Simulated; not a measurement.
# Pd4Sr2, a composed functional: a self-consistent calculation at fixed positions

Program: an electronic-structure code (development build), plane waves with its own PAW datasets. The cell matches entry 1523821 of the Crystallography Open Database, at 0.989 times its volume per atom.

## Input

Lengths are in Å, energies in eV and positions fractional. Keys for the starting density, mixing and convergence are left out.

```yaml
crystal:
  lattice:
    - [0.0, 3.88522771, 3.88522771]
    - [3.88522771, 0.0, 3.88522771]
    - [3.88522771, 3.88522771, 0.0]
  atoms:
    - { symbol: Pd, position: [0.625, 0.625, 0.625] }
    - { symbol: Pd, position: [0.125, 0.625, 0.625] }
    - { symbol: Pd, position: [0.625, 0.625, 0.125] }
    - { symbol: Pd, position: [0.625, 0.125, 0.625] }
    - { symbol: Sr, position: [0.0, 0.0, 0.0] }
    - { symbol: Sr, position: [0.25, 0.25, 0.25] }
kpoints:
  mp_grid: { grid: [4, 4, 4], shift: [0.0, 0.0, 0.0] }
magnetization:
  spin_polarized: false
scf:
  occupations: { method: fermi_dirac }
  lower_state_search: "off"
hamiltonian:
  pseudopotentials: { kind: paw }
  xc: { exchange: { rpw86: 0.27, pbe: 0.73 }, correlation: lyp }
basis:
  ecutwfc: 420
```

## Result

- Free energy: -35039.2164 eV per cell, -5839.8694 eV per atom (its zero depends on the PAW datasets)
- Energy extrapolated to zero smearing: -35039.1725 eV per cell
- Valence electrons: 92
- k-points at the start of the run: 8
- Spin: not polarised

Electrons near each atom are the smooth valence density's integral over a sphere (radii in Å: Pd 1.40, Sr 1.40). The spheres may overlap, only waves up to 11 Å⁻¹ are summed, and the values aren't ionic charges.

| Atom | Electrons |
|---|---|
| Pd 1 | 17.39 |
| Pd 2 | 17.39 |
| Pd 3 | 17.39 |
| Pd 4 | 17.39 |
| Sr 5 | 8.16 |
| Sr 6 | 8.16 |

Long-wave Fourier components of the smooth valence density, as its integral over the cell times exp(-iG·r), in electrons:

| h k l | d, Å | Re | Im |
|---|---|---|---|
| 0 0 1 | 4.486 | -14.1 | 14.1 |
| 0 1 0 | 4.486 | -14.1 | 14.1 |
| 1 0 0 | 4.486 | -14.1 | 14.1 |
| 1 1 1 | 4.486 | -14.1 | -14.1 |
| 0 1 -1 | 2.747 | 8.17 | 0.00 |
| 1 0 -1 | 2.747 | 8.17 | 0.00 |
| 1 1 2 | 2.747 | 8.17 | 0.00 |
| 1 2 1 | 2.747 | 8.17 | 0.00 |
| 1 -1 0 | 2.747 | 8.17 | 0.00 |
| 2 1 1 | 2.747 | 8.17 | 0.00 |
| 0 1 2 | 2.343 | 16.2 | 16.2 |
| 0 2 1 | 2.343 | 16.2 | 16.2 |
| 1 0 2 | 2.343 | 16.2 | 16.2 |
| 1 1 -1 | 2.343 | 16.2 | -16.2 |

This state isn't known to be the ground state.
